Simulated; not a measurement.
# Pt3Se2Sn2, r2SCAN: a self-consistent calculation at fixed positions

Program: an electronic-structure code (development build), plane waves with its own PAW datasets. The cell is a known structure type with other elements put in, at an estimated volume. It was generated, and needn't be a real material.

## Input

Lengths are in Å, energies in eV and positions fractional. Keys for the starting density, mixing and convergence are left out.

```yaml
crystal:
  lattice:
    - [2.857198, 4.948807, 0.0]
    - [-2.857198, 4.948807, 0.0]
    - [0.0, -3.299201, 4.667385]
  atoms:
    - { symbol: Pt, position: [0.0, 0.0, 0.5] }
    - { symbol: Pt, position: [0.5, 0.0, 0.5] }
    - { symbol: Pt, position: [0.0, 0.5, 0.5] }
    - { symbol: Se, position: [0.283, 0.283, 0.849] }
    - { symbol: Se, position: [0.717, 0.717, 0.151] }
    - { symbol: Sn, position: [0.5, 0.5, 0.5] }
    - { symbol: Sn, position: [0.0, 0.0, 0.0] }
kpoints:
  mp_grid: { grid: [4, 4, 4], shift: [0.0, 0.0, 0.0] }
magnetization:
  spin_polarized: false
scf:
  occupations: { method: fermi_dirac }
  lower_state_search: "off"
hamiltonian:
  pseudopotentials: { kind: paw }
  xc: r2scan
basis:
  ecutwfc: 500
```

## Result

- Free energy: -60644.7577 eV per cell, -8663.5368 eV per atom (its zero depends on the PAW datasets)
- Energy extrapolated to zero smearing: -60644.7175 eV per cell
- Valence electrons: 114
- k-points at the start of the run: 13
- Spin: not polarised

Electrons near each atom are the smooth valence density's integral over a sphere (radii in Å: Pt 1.40, Se 1.40, Sn 1.40). The spheres may overlap, only waves up to 11 Å⁻¹ are summed, and the values aren't ionic charges.

| Atom | Electrons |
|---|---|
| Pt 1 | 17.38 |
| Pt 2 | 17.38 |
| Pt 3 | 17.38 |
| Se 4 | 15.64 |
| Se 5 | 15.64 |
| Sn 6 | 12.24 |
| Sn 7 | 12.17 |

Long-wave Fourier components of the smooth valence density, as its integral over the cell times exp(-iG·r), in electrons:

| h k l | d, Å | Re | Im |
|---|---|---|---|
| 0 0 1 | 4.667 | -27.8 | 0.00 |
| 1 1 -1 | 4.666 | 8.96 | 0.00 |
| 0 1 0 | 4.666 | 8.96 | 0.00 |
| 1 0 0 | 4.666 | 8.96 | 0.00 |
| 0 1 -1 | 4.041 | -16.6 | 0.00 |
| 1 1 0 | 4.041 | -16.6 | 0.00 |
| 1 0 -1 | 4.041 | -16.6 | 0.00 |
| 0 1 1 | 2.858 | 19.3 | 0.00 |
| 1 1 -2 | 2.858 | 19.3 | 0.00 |
| 1 0 1 | 2.858 | 19.3 | 0.00 |
| 1 2 -1 | 2.857 | 26.1 | 0.00 |
| 1 -1 0 | 2.857 | 26.1 | 0.00 |
| 2 1 -1 | 2.857 | 26.1 | 0.00 |
| 1 1 1 | 2.437 | -7.70 | 0.00 |

This state isn't known to be the ground state.
